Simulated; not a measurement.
# ThCo, PBE with spin-orbit coupling: a self-consistent calculation at fixed positions

Program: an electronic-structure code (development build), plane waves with its own PAW datasets. The cell is a known structure type with other elements put in, at an estimated volume. It was generated, and needn't be a real material.

## Input

Lengths are in Å, energies in eV and positions fractional. Keys for the starting density, mixing and convergence are left out.

```yaml
crystal:
  lattice:
    - [0.0, 2.808166, 2.808166]
    - [2.808166, 0.0, 2.808166]
    - [2.808166, 2.808166, 0.0]
  atoms:
    - { symbol: Th, position: [0.5, 0.5, 0.5] }
    - { symbol: Co, position: [0.0, 0.0, 0.0] }
kpoints:
  mp_grid: { grid: [6, 6, 6], shift: [0.0, 0.0, 0.0] }
magnetization:
  noncollinear: true
  spin_orbit: true
scf:
  occupations: { method: gaussian, width: 0.046 }
hamiltonian:
  pseudopotentials: { kind: paw_fr }
  xc: pbe
basis:
  ecutwfc: 420
```

## Result

- Free energy: -18433.8448 eV per cell, -9216.9224 eV per atom (its zero depends on the PAW datasets)
- Energy extrapolated to zero smearing: -18433.8429 eV per cell
- Valence electrons: 29
- k-points at the start of the run: 16
- Spin: spinor wavefunctions, with every site's spin moment under 0.01 μB

Electrons near each atom are the smooth valence density's integral over a sphere (radii in Å: Th 1.40, Co 1.39). The spheres may overlap, only waves up to 11 Å⁻¹ are summed, and the values aren't ionic charges.

| Atom | Electrons |
|---|---|
| Th 1 | 8.65 |
| Co 2 | 16.83 |

Long-wave Fourier components of the smooth valence density, as the integral over the cell of the density times exp(-iG·r), in electrons:

| h k l | d, Å | Re | Im |
|---|---|---|---|
| 0 0 1 | 3.243 | 8.71 | 0.00 |
| 0 1 0 | 3.243 | 8.71 | 0.00 |
| 1 0 0 | 3.243 | 8.71 | 0.00 |
| 1 1 1 | 3.243 | 8.71 | 0.00 |
| 0 1 1 | 2.808 | 15.5 | 0.00 |
| 1 0 1 | 2.808 | 15.5 | 0.00 |
| 1 1 0 | 2.808 | 15.5 | 0.00 |
| 0 1 -1 | 1.986 | 10.5 | 0.00 |
| 1 0 -1 | 1.986 | 10.5 | 0.00 |
| 1 1 2 | 1.986 | 10.5 | 0.00 |
| 1 2 1 | 1.986 | 10.5 | 0.00 |
| 1 -1 0 | 1.986 | 10.5 | 0.00 |
| 2 1 1 | 1.986 | 10.5 | 0.00 |
| 1 1 -1 | 1.693 | 7.87 | 0.00 |

This state isn't known to be the ground state.
